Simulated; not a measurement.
# K2SnCl6, PBE: a self-consistent calculation at fixed positions

Program: an electronic-structure code (development build), plane waves with its own PAW datasets. The cell is a slab in vacuum. It was generated, and needn't be a real material.

## Input

Lengths are in Å, energies in eV and positions fractional. Keys for the starting density, mixing and convergence are left out.

```yaml
crystal:
  lattice:
    - [7.233583, 0.0, 0.0]
    - [3.602629, 6.244781, 0.0]
    - [0.0, 0.0, 19.86675818]
  atoms:
    - { symbol: K, position: [0.461705, 0.537514, 0.57214962] }
    - { symbol: K, position: [0.822869, 0.845908, 0.42785038] }
    - { symbol: Sn, position: [0.170237, 0.179209, 0.50417635] }
    - { symbol: Cl, position: [0.990075, 0.501195, 0.56165113] }
    - { symbol: Cl, position: [0.489259, 0.031111, 0.57054281] }
    - { symbol: Cl, position: [0.325667, 0.823588, 0.44126673] }
    - { symbol: Cl, position: [0.850727, 0.306048, 0.4305106] }
    - { symbol: Cl, position: [0.346965, 0.316485, 0.4378031] }
    - { symbol: Cl, position: [0.995147, 0.026182, 0.56998433] }
kpoints:
  mp_grid: { grid: [3, 3, 1], shift: [0.5, 0.5, 0.0] }
magnetization:
  spin_polarized: false
scf:
  occupations: { method: fermi_dirac, width: 0.0352 }
  lower_state_search: "off"
hamiltonian:
  pseudopotentials: { kind: paw }
  xc: pbe
efield:
  axis: 3
  dipole_correction: true
basis:
  ecutwfc: 420
```

## Result

- Free energy: -15589.1750 eV per cell, -1732.1306 eV per atom (its zero depends on the PAW datasets)
- Energy extrapolated to zero smearing: -15589.1750 eV per cell
- Valence electrons: 74
- k-points at the start of the run: 5
- Spin: not polarised

Electrons near each atom are the smooth valence density's integral over a sphere (radii in Å: K 1.40, Sn 1.40, Cl 1.28). The spheres may overlap, only waves up to 11 Å⁻¹ are summed, and the values aren't ionic charges.

| Atom | Electrons |
|---|---|
| K 1 | 7.78 |
| K 2 | 7.77 |
| Sn 3 | 12.37 |
| Cl 4 | 6.27 |
| Cl 5 | 6.24 |
| Cl 6 | 6.20 |
| Cl 7 | 6.21 |
| Cl 8 | 6.25 |
| Cl 9 | 6.23 |

Long-wave Fourier components of the smooth valence density, as its integral over the cell times exp(-iG·r), in electrons:

| h k l | d, Å | Re | Im |
|---|---|---|---|
| 0 0 1 | 19.867 | -67.6 | 0.82 |
| 0 0 2 | 9.933 | 50.3 | -1.32 |
| 0 0 3 | 6.622 | -27.4 | 1.36 |
| 1 0 0 | 6.266 | 5.18 | -10.8 |
| 1 1 0 | 6.253 | -5.30 | -8.31 |
| 0 1 0 | 6.245 | 6.16 | -10.8 |
| 1 0 1 | 5.976 | -3.06 | 9.57 |
| 1 0 -1 | 5.976 | -7.22 | 12.2 |
| 1 1 1 | 5.965 | 6.64 | 9.10 |
| 1 1 -1 | 5.965 | 4.25 | 7.58 |
| 0 1 1 | 5.957 | -5.33 | 9.45 |
| 0 1 -1 | 5.957 | -6.37 | 11.7 |
| 1 0 2 | 5.300 | 1.50 | -8.76 |
| 1 0 -2 | 5.300 | 8.55 | -12.9 |

This state isn't known to be the ground state.
